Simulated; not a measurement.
# I6Cs2Pt, r2SCAN: a self-consistent calculation at fixed positions

Program: an electronic-structure code (development build), plane waves with its own PAW datasets. The cell is strained, with displaced atoms. It was generated, and needn't be a real material.

## Input

Lengths are in Å, energies in eV and positions fractional. Keys for the starting density, mixing and convergence are left out.

```yaml
crystal:
  lattice:
    - [-0.020053, 5.808814, 5.775513]
    - [5.783489, -0.019341, 5.774801]
    - [5.794531, 5.819145, -0.030383]
  atoms:
    - { symbol: I, position: [0.772587, 0.207482, 0.234171] }
    - { symbol: I, position: [0.199925, 0.756707, 0.27399] }
    - { symbol: I, position: [0.226454, 0.748722, 0.76352] }
    - { symbol: I, position: [0.789338, 0.175238, 0.788526] }
    - { symbol: I, position: [0.239545, 0.223264, 0.763711] }
    - { symbol: I, position: [0.762948, 0.766362, 0.254057] }
    - { symbol: Cs, position: [0.19752, 0.275558, 0.261241] }
    - { symbol: Cs, position: [0.724619, 0.756008, 0.745823] }
    - { symbol: Pt, position: [0.036492, 0.973493, 0.983795] }
kpoints:
  mp_grid: { grid: [3, 3, 3], shift: [0.5, 0.0, 0.5] }
magnetization:
  spin_polarized: false
scf:
  occupations: { method: cold, width: 0.2978 }
  lower_state_search: "off"
hamiltonian:
  pseudopotentials: { kind: paw }
  xc: r2scan
basis:
  ecutwfc: 500
```

## Result

- Free energy: -69084.8125 eV per cell, -7676.0903 eV per atom (its zero depends on the PAW datasets)
- Energy extrapolated to zero smearing: -69084.8125 eV per cell
- Valence electrons: 138
- k-points at the start of the run: 14
- Spin: not polarised

Electrons near each atom are the smooth valence density's integral over a sphere (radii in Å: I 1.40, Cs 1.40, Pt 1.40). The spheres may overlap, only waves up to 11 Å⁻¹ are summed, and the values aren't ionic charges.

| Atom | Electrons |
|---|---|
| I 1 | 15.07 |
| I 2 | 15.11 |
| I 3 | 15.12 |
| I 4 | 15.13 |
| I 5 | 15.11 |
| I 6 | 15.07 |
| Cs 7 | 6.68 |
| Cs 8 | 6.67 |
| Pt 9 | 16.99 |

Long-wave Fourier components of the smooth valence density, as the integral over the cell of the density times exp(-iG·r), in electrons:

| h k l | d, Å | Re | Im |
|---|---|---|---|
| 0 0 1 | 6.722 | 20.3 | 1.26 |
| 1 0 0 | 6.706 | 31.7 | -3.04 |
| 0 1 0 | 6.705 | 30.4 | 5.04 |
| 1 1 1 | 6.675 | 26.1 | 0.93 |
| 1 0 1 | 5.824 | 33.6 | -1.88 |
| 0 1 1 | 5.799 | 31.4 | 1.39 |
| 1 1 0 | 5.790 | 31.2 | 7.61 |
| 0 1 -1 | 4.117 | 0.89 | -8.46 |
| 1 -1 0 | 4.112 | 0.92 | 4.14 |
| 1 0 -1 | 4.108 | -3.99 | 2.54 |
| 1 1 2 | 4.106 | -1.92 | 0.53 |
| 2 1 1 | 4.096 | -1.20 | 3.57 |
| 1 2 1 | 4.086 | -1.25 | 2.41 |
| 1 0 2 | 3.514 | 5.24 | 2.74 |

This state isn't known to be the ground state.
